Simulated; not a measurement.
# CH4, HSE06: a self-consistent calculation at fixed positions

Program: an electronic-structure code (development build), plane waves with its own PAW datasets. The system is an isolated atom, molecule or cluster in a periodic box.

## Input

Lengths are in Å, energies in eV and positions fractional. Keys for the starting density, mixing and convergence are left out.

```yaml
crystal:
  lattice:
    - [9.93055, 0.0, 0.0]
    - [0.0, 10.319005, 0.0]
    - [0.0, 0.0, 10.338795]
  atoms:
    - { symbol: C, position: [0.504327363, 0.499293337, 0.502828002] }
    - { symbol: H, position: [0.565051408, 0.582516917, 0.494395878] }
    - { symbol: H, position: [0.566186167, 0.417483083, 0.524965391] }
    - { symbol: H, position: [0.433813833, 0.514675146, 0.583316034] }
    - { symbol: H, position: [0.44608327, 0.486053567, 0.416683966] }
kpoints:
  mp_grid: { grid: [1, 1, 1], shift: [0, 0, 0] }
magnetization:
  spin_polarized: false
scf:
  occupations: { method: fermi_dirac, width: 0.0371 }
hamiltonian:
  pseudopotentials: { kind: paw }
  xc: hse06
basis:
  ecutwfc: 420
```

## Result

- Free energy: -315.8628 eV per cell, -63.1726 eV per atom (its zero depends on the PAW datasets)
- Valence electrons: 8
- k-points at the start of the run: 1
- Spin: not polarised

Electrons near each atom are the smooth valence density's integral over a sphere (radii in Å: C 1.06, H 0.66). The spheres may overlap, only waves up to 11 Å⁻¹ are summed, and the values aren't ionic charges.

| Atom | Electrons |
|---|---|
| C 1 | 4.68 |
| H 2 | 0.92 |
| H 3 | 0.90 |
| H 4 | 0.86 |
| H 5 | 0.90 |

Long-wave Fourier components of the smooth valence density, as its integral over the cell times exp(-iG·r), in electrons:

| h k l | d, Å | Re | Im |
|---|---|---|---|
| 0 0 1 | 10.339 | -7.42 | 0.18 |
| 0 1 0 | 10.319 | -7.43 | -0.01 |
| 1 0 0 | 9.931 | -7.37 | 0.17 |
| 0 1 1 | 7.304 | 6.89 | -0.15 |
| 0 1 -1 | 7.304 | 6.89 | 0.17 |
| 1 0 1 | 7.162 | 6.83 | -0.39 |
| 1 0 -1 | 7.162 | 6.85 | -0.08 |
| 1 1 0 | 7.155 | 6.86 | -0.06 |
| 1 -1 0 | 7.155 | 6.84 | -0.09 |
| 1 1 1 | 5.884 | -6.36 | 0.33 |
| 1 1 -1 | 5.884 | -6.37 | -0.06 |
| 1 -1 1 | 5.884 | -6.35 | 0.24 |
| 1 -1 -1 | 5.884 | -6.36 | 0.07 |
| 0 0 2 | 5.169 | 5.93 | -0.32 |

This state isn't known to be the ground state.
